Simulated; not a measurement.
# Re2S8Mn2, PBE: a self-consistent calculation at fixed positions

Program: an electronic-structure code (development build), plane waves with its own PAW datasets. The cell is a crystal's, with a point defect. It was generated, and needn't be a real material.

## Input

Lengths are in Å, energies in eV and positions fractional. Keys for the starting density, mixing and convergence are left out.

```yaml
crystal:
  lattice:
    - [6.025721, -0.037236, -0.068194]
    - [-0.043669, 7.285232, 0.113174]
    - [-0.379243, 0.103871, 6.501048]
  atoms:
    - { symbol: Re, position: [0.006498, 0.163996, 0.250112] }
    - { symbol: Re, position: [0.996804, 0.825978, 0.742685] }
    - { symbol: S, position: [0.496313, 0.678291, 0.249032] }
    - { symbol: Mn, position: [0.510475, 0.314878, 0.751556] }
    - { symbol: Mn, position: [0.205508, 0.105392, 0.930129] }
    - { symbol: S, position: [0.799379, 0.118537, 0.562592] }
    - { symbol: S, position: [0.781287, 0.892273, 0.0701] }
    - { symbol: S, position: [0.208393, 0.895298, 0.431776] }
    - { symbol: S, position: [0.267284, 0.370613, 0.384364] }
    - { symbol: S, position: [0.740291, 0.372634, 0.113016] }
    - { symbol: S, position: [0.74952, 0.631178, 0.609099] }
    - { symbol: S, position: [0.262554, 0.626177, 0.884489] }
kpoints:
  mp_grid: { grid: [3, 3, 3], shift: [0.0, 0.0, 0.0] }
magnetization:
  spin_polarized: false
scf:
  occupations: { method: fermi_dirac }
  lower_state_search: "off"
hamiltonian:
  pseudopotentials: { kind: paw }
  xc: pbe
basis:
  ecutwfc: 420
```

## Result

- Free energy: -36742.1857 eV per cell, -3061.8488 eV per atom (its zero depends on the PAW datasets)
- Energy extrapolated to zero smearing: -36741.8840 eV per cell
- Valence electrons: 108
- k-points at the start of the run: 14
- Spin: not polarised

Electrons near each atom are the smooth valence density's integral over a sphere (radii in Å: Re 1.40, S 1.32, Mn 1.40). The spheres may overlap, only waves up to 11 Å⁻¹ are summed, and the values aren't ionic charges.

| Atom | Electrons |
|---|---|
| Re 1 | 13.55 |
| Re 2 | 13.58 |
| S 3 | 4.88 |
| Mn 4 | 13.86 |
| Mn 5 | 14.05 |
| S 6 | 5.18 |
| S 7 | 5.08 |
| S 8 | 5.16 |
| S 9 | 5.18 |
| S 10 | 5.16 |
| S 11 | 5.26 |
| S 12 | 5.15 |

Long-wave Fourier components of the smooth valence density, as its integral over the cell times exp(-iG·r), in electrons:

| h k l | d, Å | Re | Im |
|---|---|---|---|
| 0 1 0 | 7.282 | 13.8 | -13.3 |
| 0 0 1 | 6.494 | 7.16 | 12.0 |
| 1 0 0 | 6.011 | 13.3 | -7.63 |
| 0 1 1 | 4.923 | -0.60 | -6.19 |
| 0 1 -1 | 4.774 | 11.8 | -3.94 |
| 1 -1 0 | 4.659 | 28.3 | -13.5 |
| 1 1 0 | 4.613 | 18.8 | -0.34 |
| 1 0 -1 | 4.572 | -1.12 | -0.21 |
| 1 0 1 | 4.266 | 3.16 | -14.1 |
| 1 -1 -1 | 3.925 | -26.7 | -7.90 |
| 1 1 -1 | 3.822 | 23.5 | -9.25 |
| 1 1 1 | 3.703 | -29.0 | -4.98 |
| 1 -1 1 | 3.660 | 37.0 | 0.79 |
| 0 2 0 | 3.641 | -16.1 | -2.83 |

This state isn't known to be the ground state.
